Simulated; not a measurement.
# LuH2, PBE: a self-consistent calculation at fixed positions

Program: an electronic-structure code (development build), plane waves with its own PAW datasets. The cell is strained, with displaced atoms. It was generated, and needn't be a real material.

## Input

Lengths are in Å, energies in eV and positions fractional. Keys for the starting density, mixing and convergence are left out.

```yaml
crystal:
  lattice:
    - [-0.036786, 2.581934, 2.569852]
    - [2.624147, 0.021816, 2.511251]
    - [2.693573, 2.592757, -0.047609]
  atoms:
    - { symbol: Lu, position: [0.038011, 0.00888, 0.976674] }
    - { symbol: H, position: [0.245128, 0.246433, 0.247326] }
    - { symbol: H, position: [0.74406, 0.73766, 0.711511] }
kpoints:
  mp_grid: { grid: [6, 6, 6], shift: [0.5, 0.5, 0.5] }
magnetization:
  spin_polarized: false
scf:
  occupations: { method: cold, width: 0.0526 }
  lower_state_search: "off"
hamiltonian:
  pseudopotentials: { kind: paw }
  xc: pbe
basis:
  ecutwfc: 420
```

## Result

- Free energy: -14765.9258 eV per cell, -4921.9753 eV per atom (its zero depends on the PAW datasets)
- Energy extrapolated to zero smearing: -14765.9257 eV per cell
- Valence electrons: 27
- k-points at the start of the run: 108
- Spin: not polarised

Electrons near each atom are the smooth valence density's integral over a sphere (radii in Å: Lu 1.40, H 0.66). The spheres may overlap, only waves up to 11 Å⁻¹ are summed, and the values aren't ionic charges.

| Atom | Electrons |
|---|---|
| Lu 1 | 22.84 |
| H 2 | 0.68 |
| H 3 | 0.68 |

Long-wave Fourier components of the smooth valence density, as its integral over the cell times exp(-iG·r), in electrons:

| h k l | d, Å | Re | Im |
|---|---|---|---|
| 0 0 1 | 3.055 | 17.0 | 2.51 |
| 1 0 0 | 3.039 | 16.8 | -4.08 |
| 1 1 1 | 2.983 | 17.1 | -2.48 |
| 0 1 0 | 2.950 | 16.9 | -0.95 |
| 0 1 1 | 2.675 | 14.6 | 1.21 |
| 1 0 1 | 2.576 | 14.3 | -1.66 |
| 1 1 0 | 2.563 | 13.6 | -4.64 |
| 1 0 -1 | 1.889 | 11.8 | -4.53 |
| 1 1 2 | 1.867 | 12.5 | 0.26 |
| 1 -1 0 | 1.844 | 12.2 | -2.11 |
| 2 1 1 | 1.821 | 11.3 | -4.08 |
| 1 2 1 | 1.814 | 11.8 | -2.07 |
| 0 1 -1 | 1.813 | 11.8 | -2.33 |
| 0 1 2 | 1.625 | 9.60 | 2.33 |

This state isn't known to be the ground state.
